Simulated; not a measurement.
# S6Al2Cu2, r2SCAN +U: a self-consistent calculation at fixed positions

Program: an electronic-structure code (development build), plane waves with its own PAW datasets. The cell is a known structure type with other elements put in, at an estimated volume, with no exact symmetry. It was generated, and needn't be a real material.

## Input

Lengths are in Å, energies in eV and positions fractional. Keys for the starting density, mixing and convergence are left out.

```yaml
crystal:
  lattice:
    - [9.0694995, 5.99710558, 0.0]
    - [-0.03969509, 7.41422996, 5.10390297]
    - [3.16169517, 1.41712438, 5.10390297]
  atoms:
    - { symbol: S, position: [0.30385, 0.92095, 0.05075] }
    - { symbol: S, position: [0.80385, 0.42095, 0.55075] }
    - { symbol: Al, position: [0.14675, 0.79005, 0.06195] }
    - { symbol: Al, position: [0.64675, 0.29005, 0.56195] }
    - { symbol: S, position: [0.106, 0.6576, 0.9052] }
    - { symbol: S, position: [0.606, 0.1576, 0.4052] }
    - { symbol: S, position: [0.417, 0.3509, 0.8564] }
    - { symbol: S, position: [0.917, 0.8509, 0.3564] }
    - { symbol: Cu, position: [0.1446, 0.2844, 0.0768] }
    - { symbol: Cu, position: [0.6446, 0.7844, 0.5768] }
kpoints:
  mp_grid: { grid: [2, 3, 4], shift: [0.0, 0.5, 0.0] }
magnetization:
  spin_polarized: true
scf:
  occupations: { method: fermi_dirac, width: 0.0102 }
hamiltonian:
  pseudopotentials: { kind: paw }
  xc: r2scan
  hubbard:
    projectors: all-electron-ortho-atomic
    sites: [{ species: Cu, l: d, u: 5.49, j: 0.95 }]
basis:
  ecutwfc: 500
```

## Result

- Free energy: -19772.1574 eV per cell, -1977.2157 eV per atom (its zero depends on the PAW datasets)
- Energy extrapolated to zero smearing: -19772.1574 eV per cell
- Valence electrons: 80
- k-points at the start of the run: 14
- Spin: collinear
- Total spin moment of the cell: about 4.0 μB

Electrons near each atom are the smooth valence density's integral over a sphere (radii in Å: S 1.32, Al 1.40, Cu 1.40). The spheres may overlap, only waves up to 11 Å⁻¹ are summed, and the values aren't ionic charges. The spin moments are the program's own, from other spheres that don't overlap.

| Atom | Electrons | Spin moment, μB |
|---|---|---|
| S 1 | 5.00 | 0.43 |
| S 2 | 5.00 | 0.43 |
| Al 3 | 2.09 | -0.01 |
| Al 4 | 2.09 | -0.01 |
| S 5 | 5.10 | 0.43 |
| S 6 | 5.10 | 0.43 |
| S 7 | 5.14 | 0.40 |
| S 8 | 5.14 | 0.40 |
| Cu 9 | 17.87 | 0.04 |
| Cu 10 | 17.87 | 0.04 |

Long-wave Fourier components of the smooth valence density, as its integral over the cell times exp(-iG·r), in electrons:

| h k l | d, Å | Re | Im |
|---|---|---|---|
| 1 1 0 | 5.779 | -24.7 | -3.83 |
| 0 1 1 | 5.104 | -17.0 | -27.5 |
| 1 -1 0 | 5.055 | 13.0 | 11.1 |
| 2 1 1 | 5.054 | -15.8 | 36.3 |
| 1 0 1 | 4.631 | 8.66 | -51.3 |
| 2 0 0 | 4.481 | -8.87 | -29.9 |
| 1 2 1 | 4.463 | 16.1 | 20.2 |
| 1 0 -1 | 3.401 | 25.2 | -23.2 |
| 0 2 0 | 3.364 | -30.0 | 18.9 |
| 3 2 1 | 3.305 | 25.7 | -1.94 |
| 2 2 2 | 3.082 | 22.4 | -10.6 |
| 3 0 1 | 3.066 | -20.6 | -5.38 |
| 1 -2 -1 | 3.037 | -27.0 | 4.64 |
| 0 1 -1 | 2.962 | 6.07 | -18.5 |

This state isn't known to be the ground state.
